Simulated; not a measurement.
# P6WSr2Cu, a composed functional +U: a self-consistent calculation at fixed positions

Program: an electronic-structure code (development build), plane waves with its own PAW datasets. The cell is a known structure type with other elements put in, then strained and with its atoms displaced. It was generated, and needn't be a real material.

## Input

Lengths are in Å, energies in eV and positions fractional. Keys for the starting density, mixing and convergence are left out.

```yaml
crystal:
  lattice:
    - [-0.0156, 4.516174, 4.525403]
    - [4.524842, -0.044427, 4.554229]
    - [4.488494, 4.508652, -0.008079]
  atoms:
    - { symbol: P, position: [0.771945, 0.208039, 0.251374] }
    - { symbol: P, position: [0.250736, 0.760778, 0.225132] }
    - { symbol: P, position: [0.214584, 0.785317, 0.768009] }
    - { symbol: P, position: [0.745898, 0.283478, 0.727432] }
    - { symbol: P, position: [0.227669, 0.228455, 0.756672] }
    - { symbol: P, position: [0.756438, 0.739159, 0.262711] }
    - { symbol: W, position: [0.980714, 0.009456, 0.00108] }
    - { symbol: Sr, position: [0.222822, 0.235006, 0.308293] }
    - { symbol: Sr, position: [0.735927, 0.77797, 0.765634] }
    - { symbol: Cu, position: [0.499238, 0.52953, 0.477877] }
kpoints:
  mp_grid: { grid: [4, 4, 4], shift: [0.5, 0.0, 0.0] }
magnetization:
  spin_polarized: false
scf:
  occupations: { method: fermi_dirac }
  lower_state_search: "off"
hamiltonian:
  pseudopotentials: { kind: paw }
  xc: { exchange: r2scan, correlation: pbesol }
  hubbard:
    projectors: all-electron-ortho-atomic
    sites: [{ species: Cu, l: d, u_eff: 1.25 }]
basis:
  ecutwfc: 500
```

## Result

- Free energy: -28735.6129 eV per cell, -2873.5613 eV per atom (its zero depends on the PAW datasets)
- Energy extrapolated to zero smearing: -28735.5235 eV per cell
- Valence electrons: 83
- k-points at the start of the run: 32
- Spin: not polarised

Electrons near each atom are the smooth valence density's integral over a sphere (radii in Å: P 1.39, W 1.40, Sr 1.40, Cu 1.40). The spheres may overlap, only waves up to 11 Å⁻¹ are summed, and the values aren't ionic charges.

| Atom | Electrons |
|---|---|
| P 1 | 5.08 |
| P 2 | 4.76 |
| P 3 | 5.04 |
| P 4 | 4.70 |
| P 5 | 4.91 |
| P 6 | 4.87 |
| W 7 | 13.93 |
| Sr 8 | 8.12 |
| Sr 9 | 8.07 |
| Cu 10 | 19.07 |

Eigenvalues of the Hubbard occupation matrices (for one spin):

- Cu 10 3d: 0.91 0.94 0.98 0.99 0.99

Long-wave Fourier components of the smooth valence density, as its integral over the cell times exp(-iG·r), in electrons:

| h k l | d, Å | Re | Im |
|---|---|---|---|
| 0 1 0 | 5.274 | -2.30 | 2.55 |
| 1 0 0 | 5.230 | -3.74 | 1.42 |
| 0 0 1 | 5.218 | -7.56 | -2.02 |
| 1 1 1 | 5.206 | -4.40 | 1.54 |
| 1 1 0 | 4.544 | 20.1 | -4.94 |
| 1 0 1 | 4.534 | 19.9 | 3.79 |
| 0 1 1 | 4.514 | 20.8 | 2.79 |
| 0 1 -1 | 3.223 | 27.6 | -2.54 |
| 1 -1 0 | 3.218 | 28.6 | 5.08 |
| 1 2 1 | 3.210 | 28.3 | -6.63 |
| 2 1 1 | 3.197 | 28.6 | 0.18 |
| 1 0 -1 | 3.195 | 27.7 | 1.07 |
| 1 1 2 | 3.181 | 27.8 | -2.16 |
| 1 2 0 | 2.750 | -8.83 | 4.97 |

This state isn't known to be the ground state.
